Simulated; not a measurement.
# Rh4Sb4, PBE: a self-consistent calculation at fixed positions

Program: an electronic-structure code (development build), plane waves with its own PAW datasets. The cell is a known structure type with other elements put in, at an estimated volume. It was generated, and needn't be a real material.

## Input

Lengths are in Å, energies in eV and positions fractional. Keys for the starting density, mixing and convergence are left out.

```yaml
crystal:
  lattice:
    - [5.267677, 0.0, 0.0]
    - [0.0, 5.244714, 0.0]
    - [2.489815, 0.0, 5.715693]
  atoms:
    - { symbol: Rh, position: [0.2, 0.8501, 0.1006] }
    - { symbol: Rh, position: [0.3, 0.3501, 0.3994] }
    - { symbol: Rh, position: [0.8, 0.1499, 0.8994] }
    - { symbol: Rh, position: [0.7, 0.6499, 0.6006] }
    - { symbol: Sb, position: [0.197, 0.862, 0.606] }
    - { symbol: Sb, position: [0.303, 0.362, 0.894] }
    - { symbol: Sb, position: [0.803, 0.138, 0.394] }
    - { symbol: Sb, position: [0.697, 0.638, 0.106] }
kpoints:
  mp_grid: { grid: [4, 4, 3], shift: [0.5, 0.5, 0.0] }
magnetization:
  spin_polarized: false
scf:
  occupations: { method: fermi_dirac }
  lower_state_search: "off"
hamiltonian:
  pseudopotentials: { kind: paw }
  xc: pbe
basis:
  ecutwfc: 420
```

## Result

- Free energy: -51550.7001 eV per cell, -6443.8375 eV per atom (its zero depends on the PAW datasets)
- Energy extrapolated to zero smearing: -51550.6052 eV per cell
- Valence electrons: 128
- k-points at the start of the run: 12
- Spin: not polarised

Electrons near each atom are the smooth valence density's integral over a sphere (radii in Å: Rh 1.40, Sb 1.40). The spheres may overlap, only waves up to 11 Å⁻¹ are summed, and the values aren't ionic charges.

| Atom | Electrons |
|---|---|
| Rh 1 | 16.14 |
| Rh 2 | 16.14 |
| Rh 3 | 16.14 |
| Rh 4 | 16.14 |
| Sb 5 | 13.10 |
| Sb 6 | 13.10 |
| Sb 7 | 13.10 |
| Sb 8 | 13.10 |

Long-wave Fourier components of the smooth valence density, as its integral over the cell times exp(-iG·r), in electrons:

| h k l | d, Å | Re | Im |
|---|---|---|---|
| 1 0 1 | 4.738 | -2.18 | 0.00 |
| 0 1 1 | 3.864 | 2.73 | 0.00 |
| 0 1 -1 | 3.864 | 2.73 | 0.00 |
| 1 1 0 | 3.553 | 17.3 | 0.00 |
| 1 -1 0 | 3.553 | 17.3 | 0.00 |
| 1 1 1 | 3.516 | 8.46 | 0.00 |
| 1 -1 1 | 3.516 | -8.46 | 0.00 |
| 1 0 -1 | 3.125 | 5.35 | 0.00 |
| 0 0 2 | 2.858 | 20.4 | 0.00 |
| 1 1 -1 | 2.684 | 5.02 | 0.00 |
| 1 -1 -1 | 2.684 | -5.02 | 0.00 |
| 1 1 2 | 2.637 | -35.3 | 0.00 |
| 1 -1 2 | 2.637 | -35.3 | 0.00 |
| 0 2 0 | 2.622 | -16.7 | 0.00 |

This state isn't known to be the ground state.
